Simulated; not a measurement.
# SbFe2Na3O6, r2SCAN: a self-consistent calculation at fixed positions

Program: an electronic-structure code (development build), plane waves with its own PAW datasets. The cell is disordered. It was generated, and needn't be a real material.

## Input

Lengths are in Å, energies in eV and positions fractional. Keys for the starting density, mixing and convergence are left out.

```yaml
crystal:
  lattice:
    - [4.046859, -0.143633, -0.135846]
    - [0.060065, 5.771402, -0.145673]
    - [1.15522, -2.21469, 6.009486]
  atoms:
    - { symbol: Sb, position: [0.011969, 0.948704, 0.344891] }
    - { symbol: Fe, position: [0.5301, 0.244974, 0.393455] }
    - { symbol: Fe, position: [0.691049, 0.68239, 0.627502] }
    - { symbol: Na, position: [0.543008, 0.600069, 0.224487] }
    - { symbol: Na, position: [0.770822, 0.30507, 0.762339] }
    - { symbol: Na, position: [0.195345, 0.162421, 0.008135] }
    - { symbol: O, position: [0.161781, 0.814075, 0.693245] }
    - { symbol: O, position: [0.14597, 0.503672, 0.467724] }
    - { symbol: O, position: [0.212143, 0.545944, 0.724676] }
    - { symbol: O, position: [0.450637, 0.979645, 0.602792] }
    - { symbol: O, position: [0.801559, 0.872774, 0.939098] }
    - { symbol: O, position: [0.473252, 0.928046, 0.133837] }
kpoints:
  mp_grid: { grid: [5, 4, 3], shift: [0.5, 0.0, 0.5] }
magnetization:
  spin_polarized: false
scf:
  occupations: { method: fermi_dirac }
  lower_state_search: "off"
hamiltonian:
  pseudopotentials: { kind: paw }
  xc: r2scan
basis:
  ecutwfc: 500
```

## Result

- Free energy: -23326.6798 eV per cell, -1943.8900 eV per atom (its zero depends on the PAW datasets)
- Energy extrapolated to zero smearing: -23326.5699 eV per cell
- Valence electrons: 110
- k-points at the start of the run: 31
- Spin: not polarised

Electrons near each atom are the smooth valence density's integral over a sphere (radii in Å: Sb 1.40, Fe 1.40, Na 1.40, O 0.95). The spheres may overlap, only waves up to 11 Å⁻¹ are summed, and the values aren't ionic charges.

| Atom | Electrons |
|---|---|
| Sb 1 | 13.23 |
| Fe 2 | 15.87 |
| Fe 3 | 15.89 |
| Na 4 | 8.66 |
| Na 5 | 8.53 |
| Na 6 | 8.53 |
| O 7 | 5.60 |
| O 8 | 5.59 |
| O 9 | 5.57 |
| O 10 | 5.61 |
| O 11 | 5.54 |
| O 12 | 5.69 |

Long-wave Fourier components of the smooth valence density, as its integral over the cell times exp(-iG·r), in electrons:

| h k l | d, Å | Re | Im |
|---|---|---|---|
| 0 0 1 | 5.989 | -22.6 | 1.19 |
| 0 1 0 | 5.379 | 7.08 | 6.73 |
| 0 1 -1 | 5.004 | 17.3 | 7.60 |
| 1 0 0 | 3.998 | -11.7 | 5.49 |
| 1 0 1 | 3.603 | -0.23 | 3.05 |
| 0 1 1 | 3.431 | -0.56 | -12.5 |
| 1 -1 1 | 3.289 | -0.30 | -1.30 |
| 1 1 0 | 3.265 | 0.67 | 0.15 |
| 1 -1 0 | 3.155 | 11.5 | -10.0 |
| 0 1 -2 | 3.145 | -14.3 | -15.6 |
| 1 0 -1 | 3.103 | 12.8 | -12.2 |
| 0 0 2 | 2.994 | -6.89 | -1.50 |
| 1 1 -1 | 2.981 | -9.54 | -3.78 |
| 0 2 -1 | 2.873 | 2.96 | 11.9 |

This state isn't known to be the ground state.
